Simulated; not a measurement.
# Te4Pd2, a composed functional: a self-consistent calculation at fixed positions

Program: an electronic-structure code (development build), plane waves with its own PAW datasets. The cell is a known structure type with other elements put in, at an estimated volume. It was generated, and needn't be a real material.

## Input

Lengths are in Å, energies in eV and positions fractional. Keys for the starting density, mixing and convergence are left out.

```yaml
crystal:
  lattice:
    - [4.143969, 0.0, 0.0]
    - [0.0, 4.143969, 0.0]
    - [0.0, 0.0, 8.355889]
  atoms:
    - { symbol: Te, position: [0.0, 0.0, 0.0] }
    - { symbol: Te, position: [0.5, 0.5, 0.0] }
    - { symbol: Te, position: [0.5, 0.0, 0.66] }
    - { symbol: Te, position: [0.0, 0.5, 0.34] }
    - { symbol: Pd, position: [0.5, 0.0, 0.24] }
    - { symbol: Pd, position: [0.0, 0.5, 0.76] }
kpoints:
  mp_grid: { grid: [3, 3, 1], shift: [0, 0, 0] }
magnetization:
  spin_polarized: false
scf:
  occupations: { method: fermi_dirac }
hamiltonian:
  pseudopotentials: { kind: paw }
  xc:
    exchange: pbe
    correlation: pbe
    exx: { coeff: 0.258, omega: 0.106 }
basis:
  ecutwfc: 420
```

## Result

The hybrid ran on the mesh above. Its free energy and density were then corrected to a 4×4×2 mesh, by adding the change that a PBE run showed between the two meshes.

- Free energy: -41886.9590 eV per cell, -6981.1598 eV per atom (its zero depends on the PAW datasets)
- Valence electrons: 100
- k-points at the start of the run: 3
- Spin: not polarised

Electrons near each atom are the smooth valence density's integral over a sphere (radii in Å: Te 1.40, Pd 1.40). The spheres may overlap, only waves up to 11 Å⁻¹ are summed, and the values aren't ionic charges.

| Atom | Electrons |
|---|---|
| Te 1 | 14.10 |
| Te 2 | 14.10 |
| Te 3 | 13.89 |
| Te 4 | 13.89 |
| Pd 5 | 17.22 |
| Pd 6 | 17.22 |

Long-wave Fourier components of the smooth valence density, as its integral over the cell times exp(-iG·r), in electrons:

| h k l | d, Å | Re | Im |
|---|---|---|---|
| 0 0 1 | 8.356 | 15.6 | 0.00 |
| 0 0 2 | 4.178 | -14.9 | 0.00 |
| 0 1 1 | 3.712 | 0.00 | -8.32 |
| 0 1 -1 | 3.712 | 0.00 | 8.32 |
| 1 0 1 | 3.712 | 0.00 | 8.32 |
| 1 0 -1 | 3.712 | 0.00 | -8.32 |
| 0 1 2 | 2.942 | 0.00 | -19.5 |
| 0 1 -2 | 2.942 | 0.00 | 19.5 |
| 1 0 2 | 2.942 | 0.00 | 19.5 |
| 1 0 -2 | 2.942 | 0.00 | -19.5 |
| 1 1 0 | 2.930 | -22.9 | 0.00 |
| 1 -1 0 | 2.930 | -22.9 | 0.00 |
| 0 0 3 | 2.785 | 30.4 | 0.00 |
| 1 1 1 | 2.765 | 25.1 | 0.00 |

This state isn't known to be the ground state.
